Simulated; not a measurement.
# Os4Se8, r2SCAN with spin-orbit coupling: a self-consistent calculation at fixed positions

Program: an electronic-structure code (development build), plane waves with its own PAW datasets. The cell is strained, with displaced atoms. It was generated, and needn't be a real material.

## Input

Lengths are in Å, energies in eV and positions fractional. Keys for the starting density, mixing and convergence are left out.

```yaml
crystal:
  lattice:
    - [5.917301, 0.055435, 0.019243]
    - [0.055435, 5.829121, -0.092307]
    - [0.019243, -0.092307, 5.859796]
  atoms:
    - { symbol: Os, position: [0.991087, 0.002238, 0.005719] }
    - { symbol: Os, position: [0.509639, 4.4e-05, 0.503925] }
    - { symbol: Os, position: [0.513121, 0.502121, 0.99428] }
    - { symbol: Os, position: [0.002058, 0.492354, 0.491578] }
    - { symbol: Se, position: [0.382614, 0.389642, 0.380652] }
    - { symbol: Se, position: [0.110822, 0.608985, 0.868399] }
    - { symbol: Se, position: [0.894663, 0.121375, 0.598608] }
    - { symbol: Se, position: [0.634197, 0.892162, 0.110403] }
    - { symbol: Se, position: [0.613503, 0.610961, 0.614822] }
    - { symbol: Se, position: [0.881608, 0.370531, 0.118142] }
    - { symbol: Se, position: [0.116287, 0.871721, 0.376405] }
    - { symbol: Se, position: [0.379534, 0.119187, 0.883245] }
kpoints:
  mp_grid: { grid: [3, 3, 3], shift: [0.0, 0.0, 0.5] }
magnetization:
  noncollinear: true
  spin_orbit: true
scf:
  occupations: { method: fermi_dirac }
hamiltonian:
  pseudopotentials: { kind: paw_fr }
  xc: r2scan
basis:
  ecutwfc: 500
```

## Result

- Free energy: -89292.3380 eV per cell, -7441.0282 eV per atom (its zero depends on the PAW datasets)
- Energy extrapolated to zero smearing: -89292.3325 eV per cell
- Valence electrons: 192
- k-points at the start of the run: 14
- Spin: spinor wavefunctions, with every site's spin moment under 0.01 μB

Electrons near each atom are the smooth valence density's integral over a sphere (radii in Å: Os 1.40, Se 1.40). The spheres may overlap, only waves up to 11 Å⁻¹ are summed, and the values aren't ionic charges.

| Atom | Electrons |
|---|---|
| Os 1 | 15.32 |
| Os 2 | 15.14 |
| Os 3 | 15.17 |
| Os 4 | 15.35 |
| Se 5 | 15.46 |
| Se 6 | 15.39 |
| Se 7 | 15.48 |
| Se 8 | 15.54 |
| Se 9 | 15.50 |
| Se 10 | 15.60 |
| Se 11 | 15.45 |
| Se 12 | 15.41 |

Long-wave Fourier components of the smooth valence density, as the integral over the cell of the density times exp(-iG·r), in electrons:

| h k l | d, Å | Re | Im |
|---|---|---|---|
| 1 0 0 | 5.916 | 2.12 | 2.92 |
| 0 0 1 | 5.857 | -1.14 | -1.09 |
| 0 1 0 | 5.826 | -0.97 | -2.29 |
| 0 1 -1 | 4.198 | 2.84 | 1.33 |
| 1 1 0 | 4.191 | 1.23 | 1.18 |
| 1 0 1 | 4.177 | 1.26 | -0.04 |
| 1 0 -1 | 4.148 | -2.58 | 4.87 |
| 1 -1 0 | 4.112 | 0.80 | 2.72 |
| 0 1 1 | 4.067 | 1.39 | -2.65 |
| 1 1 -1 | 3.438 | -0.01 | 3.26 |
| 1 -1 1 | 3.410 | 5.97 | -1.69 |
| 1 1 1 | 3.380 | 3.23 | -2.67 |
| 1 -1 -1 | 3.323 | 2.83 | -1.39 |
| 2 0 0 | 2.958 | 44.4 | -1.83 |

This state isn't known to be the ground state.
